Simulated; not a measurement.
# SrRhF6, PBEsol: a self-consistent calculation at fixed positions

Program: an electronic-structure code (development build), plane waves with its own PAW datasets. The cell is a known structure type with other elements put in, at an estimated volume. It was generated, and needn't be a real material.

## Input

Lengths are in Å, energies in eV and positions fractional. Keys for the starting density, mixing and convergence are left out.

```yaml
crystal:
  lattice:
    - [2.691456, 4.661735, 0.0]
    - [-2.691456, 4.661735, 0.0]
    - [0.0, -3.107823, 4.846163]
  atoms:
    - { symbol: Sr, position: [0.5, 0.5, 0.5] }
    - { symbol: Rh, position: [0.0, 0.0, 0.0] }
    - { symbol: F, position: [0.2352, 0.8902, 0.7615] }
    - { symbol: F, position: [0.6361, 0.2352, 0.7615] }
    - { symbol: F, position: [0.8902, 0.6361, 0.7615] }
    - { symbol: F, position: [0.7648, 0.1098, 0.2385] }
    - { symbol: F, position: [0.3639, 0.7648, 0.2385] }
    - { symbol: F, position: [0.1098, 0.3639, 0.2385] }
kpoints:
  mp_grid: { grid: [4, 4, 4], shift: [0.0, 0.0, 0.5] }
magnetization:
  spin_polarized: false
scf:
  occupations: { method: fermi_dirac }
  lower_state_search: "off"
hamiltonian:
  pseudopotentials: { kind: paw }
  xc: pbesol
basis:
  ecutwfc: 420
```

## Result

- Free energy: -14635.0755 eV per cell, -1829.3844 eV per atom (its zero depends on the PAW datasets)
- Energy extrapolated to zero smearing: -14634.9490 eV per cell
- Valence electrons: 69
- k-points at the start of the run: 12
- Spin: not polarised

Electrons near each atom are the smooth valence density's integral over a sphere (radii in Å: Sr 1.40, Rh 1.40, F 0.96). The spheres may overlap, only waves up to 11 Å⁻¹ are summed, and the values aren't ionic charges.

| Atom | Electrons |
|---|---|
| Sr 1 | 8.49 |
| Rh 2 | 16.42 |
| F 3 | 6.68 |
| F 4 | 6.68 |
| F 5 | 6.68 |
| F 6 | 6.68 |
| F 7 | 6.68 |
| F 8 | 6.68 |

Long-wave Fourier components of the smooth valence density, as the integral over the cell of the density times exp(-iG·r), in electrons:

| h k l | d, Å | Re | Im |
|---|---|---|---|
| 0 0 1 | 4.846 | 9.37 | 0.00 |
| 0 1 0 | 4.439 | 9.07 | 0.00 |
| 1 0 0 | 4.439 | 9.07 | 0.00 |
| 1 1 -1 | 4.439 | 9.07 | 0.00 |
| 1 1 0 | 3.924 | 23.4 | 0.00 |
| 0 1 -1 | 3.924 | 23.4 | 0.00 |
| 1 0 -1 | 3.924 | 23.4 | 0.00 |
| 0 1 1 | 2.866 | 10.4 | 0.00 |
| 1 0 1 | 2.866 | 10.4 | 0.00 |
| 1 1 -2 | 2.866 | 10.4 | 0.00 |
| 1 2 -1 | 2.692 | -0.69 | 0.00 |
| 1 -1 0 | 2.692 | -0.69 | 0.00 |
| 2 1 -1 | 2.692 | -0.69 | 0.00 |
| 1 1 1 | 2.467 | 3.64 | 0.00 |

This state isn't known to be the ground state.
